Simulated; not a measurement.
# Pt4Sb8, a composed functional: a self-consistent calculation at fixed positions

Program: an electronic-structure code (development build), plane waves with its own PAW datasets. The cell is a known structure type with other elements put in, at an estimated volume. It was generated, and needn't be a real material.

## Input

Lengths are in Å, energies in eV and positions fractional. Keys for the starting density, mixing and convergence are left out.

```yaml
crystal:
  lattice:
    - [6.4571, 0.0, 0.0]
    - [0.0, 6.4571, 0.0]
    - [0.0, 0.0, 6.4571]
  atoms:
    - { symbol: Pt, position: [0.0, 0.0, 0.0] }
    - { symbol: Pt, position: [0.5, 0.0, 0.5] }
    - { symbol: Pt, position: [0.5, 0.5, 0.0] }
    - { symbol: Pt, position: [0.0, 0.5, 0.5] }
    - { symbol: Sb, position: [0.385, 0.385, 0.385] }
    - { symbol: Sb, position: [0.115, 0.615, 0.885] }
    - { symbol: Sb, position: [0.885, 0.115, 0.615] }
    - { symbol: Sb, position: [0.615, 0.885, 0.115] }
    - { symbol: Sb, position: [0.615, 0.615, 0.615] }
    - { symbol: Sb, position: [0.885, 0.385, 0.115] }
    - { symbol: Sb, position: [0.115, 0.885, 0.385] }
    - { symbol: Sb, position: [0.385, 0.115, 0.885] }
kpoints:
  mp_grid: { grid: [3, 3, 3], shift: [0.5, 0.5, 0.5] }
magnetization:
  spin_polarized: false
scf:
  occupations: { method: fermi_dirac, width: 0.096 }
  lower_state_search: "off"
hamiltonian:
  pseudopotentials: { kind: paw }
  xc: { exchange: { pbe: 0.23, rpw86: 0.77 }, correlation: pbe }
basis:
  ecutwfc: 420
```

## Result

- Free energy: -102522.6179 eV per cell, -8543.5515 eV per atom (its zero depends on the PAW datasets)
- Energy extrapolated to zero smearing: -102522.6022 eV per cell
- Valence electrons: 192
- k-points at the start of the run: 4
- Spin: not polarised

Electrons near each atom are the smooth valence density's integral over a sphere (radii in Å: Pt 1.40, Sb 1.40). The spheres may overlap, only waves up to 11 Å⁻¹ are summed, and the values aren't ionic charges.

| Atom | Electrons |
|---|---|
| Pt 1 | 17.12 |
| Pt 2 | 17.12 |
| Pt 3 | 17.12 |
| Pt 4 | 17.12 |
| Sb 5 | 13.29 |
| Sb 6 | 13.29 |
| Sb 7 | 13.29 |
| Sb 8 | 13.29 |
| Sb 9 | 13.29 |
| Sb 10 | 13.29 |
| Sb 11 | 13.29 |
| Sb 12 | 13.29 |

Long-wave Fourier components of the smooth valence density, as its integral over the cell times exp(-iG·r), in electrons:

| h k l | d, Å | Re | Im |
|---|---|---|---|
| 1 1 1 | 3.728 | 16.4 | 0.00 |
| 1 1 -1 | 3.728 | 16.4 | 0.00 |
| 1 -1 1 | 3.728 | 16.4 | 0.00 |
| 1 -1 -1 | 3.728 | 16.4 | 0.00 |
| 0 0 2 | 3.228 | 55.8 | 0.00 |
| 0 2 0 | 3.228 | 55.8 | 0.00 |
| 2 0 0 | 3.228 | 55.8 | 0.00 |
| 0 2 1 | 2.888 | 45.0 | 0.00 |
| 0 2 -1 | 2.888 | -45.0 | 0.00 |
| 1 0 2 | 2.888 | 45.0 | 0.00 |
| 1 0 -2 | 2.888 | -45.0 | 0.00 |
| 2 1 0 | 2.888 | 45.0 | 0.00 |
| 2 -1 0 | 2.888 | -45.0 | 0.00 |
| 1 1 2 | 2.636 | -31.1 | 0.00 |

This state isn't known to be the ground state.
